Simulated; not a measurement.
# NiP, a composed functional: a self-consistent calculation at fixed positions

Program: an electronic-structure code (development build), plane waves with its own PAW datasets. The cell is a known structure type with other elements put in, at an estimated volume. It was generated, and needn't be a real material.

## Input

Lengths are in Å, energies in eV and positions fractional. Keys for the starting density, mixing and convergence are left out.

```yaml
crystal:
  lattice:
    - [0.0, 2.42586, 2.42586]
    - [2.42586, 0.0, 2.42586]
    - [2.42586, 2.42586, 0.0]
  atoms:
    - { symbol: Ni, position: [0.5, 0.5, 0.5] }
    - { symbol: P, position: [0.0, 0.0, 0.0] }
kpoints:
  mp_grid: { grid: [4, 4, 4], shift: [0, 0, 0] }
magnetization:
  spin_polarized: false
scf:
  occupations: { method: fermi_dirac }
hamiltonian:
  pseudopotentials: { kind: paw }
  xc:
    exchange: pbe
    correlation: pbe
    exx: { coeff: 0.16, omega: 0.307 }
basis:
  ecutwfc: 420
```

## Result

The hybrid ran on the mesh above. Its free energy and density were then corrected to a 6×6×6 mesh, by adding the change that a PBE run showed between the two meshes.

- Free energy: -6594.4736 eV per cell, -3297.2368 eV per atom (its zero depends on the PAW datasets)
- Valence electrons: 23
- k-points at the start of the run: 8
- Spin: not polarised

Electrons near each atom are the smooth valence density's integral over a sphere (radii in Å: Ni 1.38, P 1.39). The spheres may overlap, only waves up to 11 Å⁻¹ are summed, and the values aren't ionic charges.

| Atom | Electrons |
|---|---|
| Ni 1 | 17.76 |
| P 2 | 4.58 |

Long-wave Fourier components of the smooth valence density, as the integral over the cell of the density times exp(-iG·r), in electrons:

| h k l | d, Å | Re | Im |
|---|---|---|---|
| 0 1 0 | 2.801 | -11.7 | 0.00 |
| 1 0 0 | 2.801 | -11.7 | 0.00 |
| 0 0 1 | 2.801 | -11.7 | 0.00 |
| 1 1 1 | 2.801 | -11.7 | 0.00 |
| 0 1 1 | 2.426 | 13.0 | 0.00 |
| 1 0 1 | 2.426 | 13.0 | 0.00 |
| 1 1 0 | 2.426 | 13.0 | 0.00 |
| 1 -1 0 | 1.715 | 9.08 | 0.00 |
| 0 1 -1 | 1.715 | 9.08 | 0.00 |
| 1 0 -1 | 1.715 | 9.08 | 0.00 |
| 1 2 1 | 1.715 | 9.08 | 0.00 |
| 2 1 1 | 1.715 | 9.08 | 0.00 |
| 1 1 2 | 1.715 | 9.08 | 0.00 |
| 0 2 1 | 1.463 | -7.79 | 0.00 |

This state isn't known to be the ground state. Spin polarisation was switched off, and a magnetic state may lie much lower.
